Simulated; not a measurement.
# Pb2Sb2O4Cl2, HSE06: a self-consistent calculation at fixed positions

Program: an electronic-structure code (development build), plane waves with its own PAW datasets. The cell matches entry 9010005 of the Crystallography Open Database, at 0.971 times its volume per atom.

## Input

Lengths are in Å, energies in eV and positions fractional. Keys for the starting density, mixing and convergence are left out.

```yaml
crystal:
  lattice:
    - [5.54741, 0.0, 0.0]
    - [2.773705, -6.061756, 0.0]
    - [0.0, 0.0, -5.393948]
  atoms:
    - { symbol: Pb, position: [0.3812, 0.2376, 0.75] }
    - { symbol: Pb, position: [0.6188, 0.7624, 0.25] }
    - { symbol: Sb, position: [0.0795, 0.841, 0.75] }
    - { symbol: Sb, position: [0.9205, 0.159, 0.25] }
    - { symbol: O, position: [0.2183, 0.0, 0.0] }
    - { symbol: O, position: [0.7817, 0.0, 0.5] }
    - { symbol: O, position: [0.7817, 0.0, 0.0] }
    - { symbol: O, position: [0.2183, 0.0, 0.5] }
    - { symbol: Cl, position: [0.7458, 0.5084, 0.75] }
    - { symbol: Cl, position: [0.2542, 0.4916, 0.25] }
kpoints:
  mp_grid: { grid: [2, 2, 2], shift: [0, 0, 0] }
magnetization:
  spin_polarized: false
scf:
  occupations: { method: gaussian, width: 0.0535 }
hamiltonian:
  pseudopotentials: { kind: paw }
  xc: hse06
basis:
  ecutwfc: 420
```

## Result

The hybrid ran on the mesh above. Its free energy and density were then corrected to a 4×3×4 mesh, by adding the change that a PBE run showed between the two meshes.

- Free energy: -41229.0341 eV per cell, -4122.9034 eV per atom (its zero depends on the PAW datasets)
- Valence electrons: 96
- k-points at the start of the run: 6
- Spin: not polarised

Electrons near each atom are the smooth valence density's integral over a sphere (radii in Å: Pb 1.40, Sb 1.40, O 0.95, Cl 1.28). The spheres may overlap, only waves up to 11 Å⁻¹ are summed, and the values aren't ionic charges.

| Atom | Electrons |
|---|---|
| Pb 1 | 11.77 |
| Pb 2 | 11.77 |
| Sb 3 | 13.35 |
| Sb 4 | 13.35 |
| O 5 | 5.78 |
| O 6 | 5.78 |
| O 7 | 5.78 |
| O 8 | 5.78 |
| Cl 9 | 6.22 |
| Cl 10 | 6.22 |

Long-wave Fourier components of the smooth valence density, as its integral over the cell times exp(-iG·r), in electrons:

| h k l | d, Å | Re | Im |
|---|---|---|---|
| 0 1 0 | 6.062 | 26.0 | 0.00 |
| 1 0 0 | 5.044 | 9.15 | 0.00 |
| 1 1 0 | 5.044 | 9.15 | 0.00 |
| 0 1 1 | 4.030 | 0.33 | 0.00 |
| 0 1 -1 | 4.030 | -0.33 | 0.00 |
| 1 0 1 | 3.684 | 13.0 | 0.00 |
| 1 0 -1 | 3.684 | -13.0 | 0.00 |
| 1 1 1 | 3.684 | -13.0 | 0.00 |
| 1 1 -1 | 3.684 | 13.0 | 0.00 |
| 1 2 0 | 3.266 | 15.5 | 0.00 |
| 1 -1 0 | 3.266 | 15.5 | 0.00 |
| 0 2 0 | 3.031 | 2.98 | 0.00 |
| 1 2 1 | 2.794 | -33.7 | 0.00 |
| 1 2 -1 | 2.794 | 33.7 | 0.00 |

This state isn't known to be the ground state.
